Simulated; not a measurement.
# P4C2Si2, PBEsol: a self-consistent calculation at fixed positions

Program: an electronic-structure code (development build), plane waves with its own PAW datasets. The cell is a known structure type with other elements put in, at an estimated volume, with no exact symmetry. It was generated, and needn't be a real material.

## Input

Lengths are in Å, energies in eV and positions fractional. Keys for the starting density, mixing and convergence are left out.

```yaml
crystal:
  lattice:
    - [0.06879989, 5.67001003, -0.05077396]
    - [5.65342178, 0.06879989, -0.00824843]
    - [2.86838761, 2.91420175, -5.05251773]
  atoms:
    - { symbol: P, position: [0.436894, 0.42036, 0.659666] }
    - { symbol: P, position: [0.642026, 0.083402, 0.243165] }
    - { symbol: P, position: [0.870264, 0.907794, 0.737044] }
    - { symbol: P, position: [0.178981, 0.598555, 0.25689] }
    - { symbol: C, position: [0.535416, 0.526689, 0.963646] }
    - { symbol: C, position: [0.264937, 0.749948, 0.488563] }
    - { symbol: Si, position: [0.989388, 0.991836, 0.99098] }
    - { symbol: Si, position: [0.788177, 0.234762, 0.509304] }
kpoints:
  mp_grid: { grid: [4, 4, 4], shift: [0.0, 0.0, 0.0] }
magnetization:
  spin_polarized: false
scf:
  occupations: { method: fermi_dirac, width: 0.0155 }
  lower_state_search: "off"
hamiltonian:
  pseudopotentials: { kind: paw }
  xc: pbesol
basis:
  ecutwfc: 420
```

## Result

- Free energy: -4685.8508 eV per cell, -585.7314 eV per atom (its zero depends on the PAW datasets)
- Energy extrapolated to zero smearing: -4685.8501 eV per cell
- Valence electrons: 36
- k-points at the start of the run: 36
- Spin: not polarised

Electrons near each atom are the smooth valence density's integral over a sphere (radii in Å: P 1.39, C 1.06, Si 1.40). The spheres may overlap, only waves up to 11 Å⁻¹ are summed, and the values aren't ionic charges.

| Atom | Electrons |
|---|---|
| P 1 | 4.31 |
| P 2 | 4.38 |
| P 3 | 4.73 |
| P 4 | 4.27 |
| C 5 | 3.14 |
| C 6 | 3.25 |
| Si 7 | 3.34 |
| Si 8 | 3.71 |

Long-wave Fourier components of the smooth valence density, as its integral over the cell times exp(-iG·r), in electrons:

| h k l | d, Å | Re | Im |
|---|---|---|---|
| 0 0 1 | 5.022 | -2.18 | 0.31 |
| 1 0 1 | 4.974 | -1.94 | 2.27 |
| 0 1 1 | 4.931 | 0.71 | -0.05 |
| 0 1 0 | 4.920 | -0.43 | 1.89 |
| 1 0 0 | 4.899 | -1.90 | 0.83 |
| 1 1 1 | 4.052 | -0.17 | 0.88 |
| 1 -1 0 | 3.955 | 0.56 | 3.37 |
| 1 1 2 | 3.176 | 7.78 | -7.19 |
| 1 1 0 | 3.131 | 8.33 | 5.98 |
| 1 -1 1 | 3.123 | 6.78 | 6.72 |
| 1 -1 -1 | 3.091 | 4.20 | -7.83 |
| 1 0 2 | 2.906 | -1.00 | -1.06 |
| 0 1 2 | 2.884 | -2.94 | 0.77 |
| 0 1 -1 | 2.877 | -0.56 | -0.26 |

This state isn't known to be the ground state.
